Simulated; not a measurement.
# O6Nd2H6, BLYP: a self-consistent calculation at fixed positions

Program: an electronic-structure code (development build), plane waves with its own PAW datasets. The cell is a known structure type with other elements put in, then strained and with its atoms displaced. It was generated, and needn't be a real material.

## Input

Lengths are in Å, energies in eV and positions fractional. Keys for the starting density, mixing and convergence are left out.

```yaml
crystal:
  lattice:
    - [6.32163, 0.152621, -0.007088]
    - [-3.028642, 5.598082, -0.121092]
    - [-0.004045, -0.082134, 3.60633]
  atoms:
    - { symbol: O, position: [0.394682, 0.311299, 0.247964] }
    - { symbol: O, position: [0.08162, 0.393508, 0.749676] }
    - { symbol: O, position: [0.684293, 0.083167, 0.251863] }
    - { symbol: O, position: [0.604548, 0.689553, 0.747369] }
    - { symbol: O, position: [0.917284, 0.605653, 0.245165] }
    - { symbol: O, position: [0.307027, 0.916134, 0.747509] }
    - { symbol: Nd, position: [0.336124, 0.667337, 0.251833] }
    - { symbol: Nd, position: [0.665895, 0.3343, 0.746388] }
    - { symbol: H, position: [0.275693, 0.142738, 0.247694] }
    - { symbol: H, position: [0.130952, 0.276314, 0.746671] }
    - { symbol: H, position: [0.855677, 0.129877, 0.248579] }
    - { symbol: H, position: [0.722737, 0.856666, 0.743885] }
    - { symbol: H, position: [0.871175, 0.728288, 0.245351] }
    - { symbol: H, position: [0.145273, 0.86721, 0.747069] }
kpoints:
  mp_grid: { grid: [3, 3, 5], shift: [0.0, 0.0, 0.0] }
magnetization:
  spin_polarized: false
scf:
  occupations: { method: cold, width: 0.0387 }
  lower_state_search: "off"
hamiltonian:
  pseudopotentials: { kind: paw }
  xc: blyp
basis:
  ecutwfc: 420
```

## Result

- Free energy: -18220.3166 eV per cell, -1301.4512 eV per atom (its zero depends on the PAW datasets)
- Energy extrapolated to zero smearing: -18220.3137 eV per cell
- Valence electrons: 70
- k-points at the start of the run: 23
- Spin: not polarised

Electrons near each atom are the smooth valence density's integral over a sphere (radii in Å: O 0.95, Nd 1.40, H 0.66). The spheres may overlap, only waves up to 11 Å⁻¹ are summed, and the values aren't ionic charges.

| Atom | Electrons |
|---|---|
| O 1 | 5.86 |
| O 2 | 5.90 |
| O 3 | 5.86 |
| O 4 | 5.87 |
| O 5 | 5.88 |
| O 6 | 5.91 |
| Nd 7 | 11.50 |
| Nd 8 | 11.50 |
| H 9 | 1.00 |
| H 10 | 1.17 |
| H 11 | 1.02 |
| H 12 | 1.02 |
| H 13 | 1.12 |
| H 14 | 1.19 |

Long-wave Fourier components of the smooth valence density, as its integral over the cell times exp(-iG·r), in electrons:

| h k l | d, Å | Re | Im |
|---|---|---|---|
| 0 1 0 | 5.665 | -12.5 | 0.08 |
| 1 0 0 | 5.632 | -12.7 | -0.06 |
| 1 -1 0 | 5.409 | -12.2 | -0.16 |
| 0 0 1 | 3.604 | -0.30 | 0.02 |
| 1 1 0 | 3.311 | 2.99 | -0.18 |
| 1 -2 0 | 3.176 | 2.63 | -0.15 |
| 2 -1 0 | 3.158 | 2.46 | -0.28 |
| 0 1 -1 | 3.104 | -3.84 | 0.06 |
| 1 0 -1 | 3.067 | 3.84 | -0.35 |
| 1 -1 1 | 3.028 | 3.67 | -0.09 |
| 1 0 1 | 3.005 | -3.09 | 0.25 |
| 0 1 1 | 2.981 | 3.29 | -0.03 |
| 1 -1 -1 | 2.971 | -3.23 | -0.21 |
| 0 2 0 | 2.833 | -7.43 | 0.17 |

This state isn't known to be the ground state.
